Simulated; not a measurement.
# Cl4Er2, PBE: a self-consistent calculation at fixed positions

Program: an electronic-structure code (development build), plane waves with its own PAW datasets. The cell is a known structure type with other elements put in, at an estimated volume. It was generated, and needn't be a real material.

## Input

Lengths are in Å, energies in eV and positions fractional. Keys for the starting density, mixing and convergence are left out.

```yaml
crystal:
  lattice:
    - [3.49814238, 0.0, 0.0]
    - [-3.49814139, 6.05896343, 0.0]
    - [-1.74907069, 1.00982757, 6.6818448]
  atoms:
    - { symbol: Cl, position: [0.421, 0.2895, 0.263] }
    - { symbol: Cl, position: [0.421, 0.7895, 0.263] }
    - { symbol: Er, position: [0.0, 0.0, 0.0] }
    - { symbol: Er, position: [0.0, 0.5, 0.0] }
    - { symbol: Cl, position: [0.246, 0.377, 0.738] }
    - { symbol: Cl, position: [0.246, 0.877, 0.738] }
kpoints:
  mp_grid: { grid: [6, 3, 3], shift: [0.0, 0.5, 0.0] }
magnetization:
  spin_polarized: true
scf:
  occupations: { method: fermi_dirac }
hamiltonian:
  pseudopotentials: { kind: paw }
  xc: pbe
basis:
  ecutwfc: 420
```

## Result

- Free energy: -28504.2106 eV per cell, -4750.7018 eV per atom (its zero depends on the PAW datasets)
- Energy extrapolated to zero smearing: -28504.0995 eV per cell
- Valence electrons: 72
- k-points at the start of the run: 28
- Spin: collinear
- Total spin moment of the cell: about 4.0 μB

Electrons near each atom are the smooth valence density's integral over a sphere (radii in Å: Cl 1.28, Er 1.40). The spheres may overlap, only waves up to 11 Å⁻¹ are summed, and the values aren't ionic charges. The spin moments are the program's own, from other spheres that don't overlap.

| Atom | Electrons | Spin moment, μB |
|---|---|---|
| Cl 1 | 6.29 | -0.01 |
| Cl 2 | 6.29 | -0.01 |
| Er 3 | 20.11 | 2.30 |
| Er 4 | 20.11 | 2.30 |
| Cl 5 | 6.29 | -0.01 |
| Cl 6 | 6.29 | -0.01 |

Long-wave Fourier components of the smooth valence density, as its integral over the cell times exp(-iG·r), in electrons:

| h k l | d, Å | Re | Im |
|---|---|---|---|
| 0 0 1 | 6.682 | 37.6 | 0.03 |
| 0 0 2 | 3.341 | 15.1 | 0.14 |
| 0 2 0 | 2.995 | 23.0 | 10.4 |
| 1 -2 -1 | 2.995 | 23.0 | 10.4 |
| 1 0 0 | 2.995 | 23.0 | -10.4 |
| 0 2 1 | 2.900 | 25.4 | 5.36 |
| 1 0 -1 | 2.900 | 25.4 | -5.36 |
| 1 -2 0 | 2.900 | 25.4 | 5.36 |
| 0 2 -1 | 2.593 | 29.5 | -5.47 |
| 1 -2 -2 | 2.593 | 29.5 | -5.48 |
| 1 0 1 | 2.593 | 29.5 | 5.48 |
| 0 2 2 | 2.417 | 29.2 | -7.56 |
| 1 0 -2 | 2.417 | 29.2 | 7.57 |
| 1 -2 1 | 2.417 | 29.2 | -7.57 |

This state isn't known to be the ground state. An open f shell has many self-consistent states, and a run often ends in a higher one.
